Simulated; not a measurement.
# OsCa2, r2SCAN: a self-consistent calculation at fixed positions

Program: an electronic-structure code (development build), plane waves with its own PAW datasets. The cell is a known structure type with other elements put in, then strained and with its atoms displaced. It was generated, and needn't be a real material.

## Input

Lengths are in Å, energies in eV and positions fractional. Keys for the starting density, mixing and convergence are left out.

```yaml
crystal:
  lattice:
    - [3.731187, -0.070846, -0.001738]
    - [-1.926948, 3.250802, 0.075693]
    - [-1.888998, 1.254042, 6.26508]
  atoms:
    - { symbol: Os, position: [0.02767, 0.001569, 0.002888] }
    - { symbol: Ca, position: [0.251907, 0.717164, 0.794529] }
    - { symbol: Ca, position: [0.760936, 0.285915, 0.212404] }
kpoints:
  mp_grid: { grid: [6, 6, 3], shift: [0.0, 0.0, 0.5] }
magnetization:
  spin_polarized: false
scf:
  occupations: { method: fermi_dirac, width: 0.0377 }
  lower_state_search: "off"
hamiltonian:
  pseudopotentials: { kind: paw }
  xc: r2scan
basis:
  ecutwfc: 500
```

## Result

- Free energy: -15036.5968 eV per cell, -5012.1989 eV per atom (its zero depends on the PAW datasets)
- Energy extrapolated to zero smearing: -15036.5897 eV per cell
- Valence electrons: 36
- k-points at the start of the run: 56
- Spin: not polarised

Electrons near each atom are the smooth valence density's integral over a sphere (radii in Å: Os 1.40, Ca 1.40). The spheres may overlap, only waves up to 11 Å⁻¹ are summed, and the values aren't ionic charges.

| Atom | Electrons |
|---|---|
| Os 1 | 15.32 |
| Ca 2 | 9.06 |
| Ca 3 | 9.07 |

Long-wave Fourier components of the smooth valence density, as its integral over the cell times exp(-iG·r), in electrons:

| h k l | d, Å | Re | Im |
|---|---|---|---|
| 0 0 1 | 6.234 | 18.6 | -0.35 |
| 1 -1 -1 | 3.243 | 9.06 | -1.45 |
| 1 0 0 | 3.140 | 9.91 | -1.70 |
| 0 1 0 | 3.140 | 7.16 | -0.07 |
| 0 0 2 | 3.117 | -0.71 | 0.10 |
| 0 1 1 | 3.082 | -2.08 | 0.10 |
| 1 -1 0 | 3.072 | -1.99 | -1.18 |
| 1 0 -1 | 2.983 | -1.73 | -1.21 |
| 1 -1 -2 | 2.715 | 18.0 | -0.94 |
| 1 0 1 | 2.655 | 17.8 | -2.17 |
| 0 1 -1 | 2.591 | 16.5 | 0.17 |
| 0 1 2 | 2.495 | 4.51 | -0.19 |
| 1 -1 1 | 2.438 | 3.04 | -1.08 |
| 1 0 -2 | 2.392 | 2.22 | -0.96 |

This state isn't known to be the ground state.
